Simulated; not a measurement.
# ReTi, PBE: a self-consistent calculation at fixed positions

Program: an electronic-structure code (development build), plane waves with its own PAW datasets. The cell matches entry 1523516 of the Crystallography Open Database, at 1.020 times its volume per atom.

## Input

Lengths are in Å, energies in eV and positions fractional. Keys for the starting density, mixing and convergence are left out.

```yaml
crystal:
  lattice:
    - [3.13899, 0.0, 0.0]
    - [0.0, 3.13899, 0.0]
    - [0.0, 0.0, 3.13899]
  atoms:
    - { symbol: Re, position: [0.0, 0.0, 0.0] }
    - { symbol: Ti, position: [0.5, 0.5, 0.5] }
kpoints:
  mp_grid: { grid: [6, 6, 6], shift: [0.5, 0.5, 0.5] }
magnetization:
  spin_polarized: false
scf:
  occupations: { method: fermi_dirac, width: 0.0574 }
  lower_state_search: "off"
hamiltonian:
  pseudopotentials: { kind: paw }
  xc: pbe
basis:
  ecutwfc: 420
```

## Result

- Free energy: -13368.4987 eV per cell, -6684.2494 eV per atom (its zero depends on the PAW datasets)
- Energy extrapolated to zero smearing: -13368.4943 eV per cell
- Valence electrons: 27
- k-points at the start of the run: 10
- Spin: not polarised

Electrons near each atom are the smooth valence density's integral over a sphere (radii in Å: Re 1.40, Ti 1.40). The spheres may overlap, only waves up to 11 Å⁻¹ are summed, and the values aren't ionic charges.

| Atom | Electrons |
|---|---|
| Re 1 | 13.69 |
| Ti 2 | 11.28 |

Long-wave Fourier components of the smooth valence density, as its integral over the cell times exp(-iG·r), in electrons:

| h k l | d, Å | Re | Im |
|---|---|---|---|
| 0 0 1 | 3.139 | 1.04 | 0.00 |
| 0 1 0 | 3.139 | 1.04 | 0.00 |
| 1 0 0 | 3.139 | 1.04 | 0.00 |
| 0 1 1 | 2.220 | 10.9 | 0.00 |
| 0 1 -1 | 2.220 | 10.9 | 0.00 |
| 1 0 1 | 2.220 | 10.9 | 0.00 |
| 1 0 -1 | 2.220 | 10.9 | 0.00 |
| 1 1 0 | 2.220 | 10.9 | 0.00 |
| 1 -1 0 | 2.220 | 10.9 | 0.00 |
| 1 1 1 | 1.812 | -0.49 | 0.00 |
| 1 1 -1 | 1.812 | -0.49 | 0.00 |
| 1 -1 1 | 1.812 | -0.49 | 0.00 |
| 1 -1 -1 | 1.812 | -0.49 | 0.00 |
| 0 0 2 | 1.569 | 5.81 | 0.00 |

This state isn't known to be the ground state.
